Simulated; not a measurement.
# Cd6Lu2Cl, a composed functional: a self-consistent calculation at fixed positions

Program: an electronic-structure code (development build), plane waves with its own PAW datasets. The cell is a crystal's, with a point defect. It was generated, and needn't be a real material.

## Input

Lengths are in Å, energies in eV and positions fractional. Keys for the starting density, mixing and convergence are left out.

```yaml
crystal:
  lattice:
    - [3.592075, 5.51872, -0.019209]
    - [3.970902, -5.775906, -0.165911]
    - [0.123699, -0.066551, -5.057925]
  atoms:
    - { symbol: Cd, position: [0.306157, 0.112425, 0.753496] }
    - { symbol: Cd, position: [0.693804, 0.879847, 0.256668] }
    - { symbol: Cd, position: [0.120354, 0.308146, 0.240641] }
    - { symbol: Cd, position: [0.874165, 0.672444, 0.751955] }
    - { symbol: Lu, position: [0.374903, 0.628784, 0.742074] }
    - { symbol: Lu, position: [0.635469, 0.364665, 0.251553] }
    - { symbol: Cd, position: [0.824972, 0.178899, 0.747155] }
    - { symbol: Cd, position: [0.190401, 0.823523, 0.24932] }
    - { symbol: Cl, position: [0.387725, 0.66029, 0.213578] }
kpoints:
  mp_grid: { grid: [3, 3, 4], shift: [0.0, 0.5, 0.0] }
magnetization:
  spin_polarized: false
scf:
  occupations: { method: fermi_dirac }
  lower_state_search: "off"
hamiltonian:
  pseudopotentials: { kind: paw }
  xc: { exchange: r2scan, correlation: pbe }
basis:
  ecutwfc: 500
```

## Result

- Free energy: -80170.1622 eV per cell, -8907.7958 eV per atom (its zero depends on the PAW datasets)
- Energy extrapolated to zero smearing: -80170.1114 eV per cell
- Valence electrons: 177
- k-points at the start of the run: 19
- Spin: not polarised

Electrons near each atom are the smooth valence density's integral over a sphere (radii in Å: Cd 1.40, Lu 1.40, Cl 1.28). The spheres may overlap, only waves up to 11 Å⁻¹ are summed, and the values aren't ionic charges.

| Atom | Electrons |
|---|---|
| Cd 1 | 18.64 |
| Cd 2 | 19.10 |
| Cd 3 | 18.79 |
| Cd 4 | 18.69 |
| Lu 5 | 22.88 |
| Lu 6 | 22.66 |
| Cd 7 | 18.65 |
| Cd 8 | 19.07 |
| Cl 9 | 7.14 |

Long-wave Fourier components of the smooth valence density, as its integral over the cell times exp(-iG·r), in electrons:

| h k l | d, Å | Re | Im |
|---|---|---|---|
| 0 1 0 | 6.472 | -5.68 | 3.92 |
| 1 0 0 | 6.085 | -6.87 | -3.00 |
| 1 -1 0 | 5.636 | -1.69 | 5.74 |
| 0 0 1 | 5.052 | 0.59 | -5.00 |
| 0 1 1 | 4.092 | -5.08 | -0.46 |
| 1 0 1 | 3.937 | 5.46 | 1.46 |
| 0 1 -1 | 3.881 | 4.08 | -0.94 |
| 1 0 -1 | 3.839 | -3.78 | -5.13 |
| 1 -1 -1 | 3.807 | 0.47 | -1.97 |
| 1 1 0 | 3.772 | 17.5 | -6.35 |
| 1 -1 1 | 3.719 | 0.07 | 1.37 |
| 1 -2 0 | 3.457 | 1.16 | -1.09 |
| 2 -1 0 | 3.277 | 0.46 | -2.51 |
| 0 2 0 | 3.236 | -37.6 | -5.45 |

This state isn't known to be the ground state.
